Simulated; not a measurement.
# Sr2Au4Sn4, r2SCAN: a self-consistent calculation at fixed positions

Program: an electronic-structure code (development build), plane waves with its own PAW datasets. The cell is a known structure type with other elements put in, at an estimated volume. It was generated, and needn't be a real material.

## Input

Lengths are in Å, energies in eV and positions fractional. Keys for the starting density, mixing and convergence are left out.

```yaml
crystal:
  lattice:
    - [4.787135, 0.0, 0.0]
    - [0.0, 4.787135, 0.0]
    - [0.0, 0.0, 11.198111]
  atoms:
    - { symbol: Sr, position: [0.25, 0.25, 0.74427] }
    - { symbol: Sr, position: [0.75, 0.75, 0.25573] }
    - { symbol: Au, position: [0.25, 0.25, 0.13212] }
    - { symbol: Au, position: [0.75, 0.75, 0.86788] }
    - { symbol: Au, position: [0.75, 0.25, 0.5] }
    - { symbol: Au, position: [0.25, 0.75, 0.5] }
    - { symbol: Sn, position: [0.25, 0.25, 0.3756] }
    - { symbol: Sn, position: [0.75, 0.75, 0.6244] }
    - { symbol: Sn, position: [0.75, 0.25, 0.0] }
    - { symbol: Sn, position: [0.25, 0.75, 0.0] }
kpoints:
  mp_grid: { grid: [4, 4, 2], shift: [0.0, 0.0, 0.0] }
magnetization:
  spin_polarized: false
scf:
  occupations: { method: gaussian, width: 0.0932 }
  lower_state_search: "off"
hamiltonian:
  pseudopotentials: { kind: paw }
  xc: r2scan
basis:
  ecutwfc: 500
```

## Result

- Free energy: -83924.7143 eV per cell, -8392.4714 eV per atom (its zero depends on the PAW datasets)
- Energy extrapolated to zero smearing: -83924.7047 eV per cell
- Valence electrons: 152
- k-points at the start of the run: 12
- Spin: not polarised

Electrons near each atom are the smooth valence density's integral over a sphere (radii in Å: Sr 1.40, Au 1.40, Sn 1.40). The spheres may overlap, only waves up to 11 Å⁻¹ are summed, and the values aren't ionic charges.

| Atom | Electrons |
|---|---|
| Sr 1 | 7.96 |
| Sr 2 | 7.96 |
| Au 3 | 17.94 |
| Au 4 | 17.94 |
| Au 5 | 17.91 |
| Au 6 | 17.91 |
| Sn 7 | 12.31 |
| Sn 8 | 12.31 |
| Sn 9 | 12.25 |
| Sn 10 | 12.25 |

Long-wave Fourier components of the smooth valence density, as its integral over the cell times exp(-iG·r), in electrons:

| h k l | d, Å | Re | Im |
|---|---|---|---|
| 0 0 1 | 11.198 | -4.84 | 0.00 |
| 0 0 2 | 5.599 | 38.3 | 0.00 |
| 0 1 1 | 4.402 | -24.1 | 0.00 |
| 0 1 -1 | 4.402 | 24.1 | 0.00 |
| 1 0 1 | 4.402 | -24.1 | 0.00 |
| 1 0 -1 | 4.402 | 24.1 | 0.00 |
| 0 0 3 | 3.733 | -15.7 | 0.00 |
| 0 1 2 | 3.639 | -9.04 | 0.00 |
| 0 1 -2 | 3.639 | 9.04 | 0.00 |
| 1 0 2 | 3.639 | -9.04 | 0.00 |
| 1 0 -2 | 3.639 | 9.04 | 0.00 |
| 1 1 0 | 3.385 | -10.2 | 0.00 |
| 1 -1 0 | 3.385 | 10.2 | 0.00 |
| 1 1 1 | 3.240 | -11.8 | 0.00 |

This state isn't known to be the ground state.
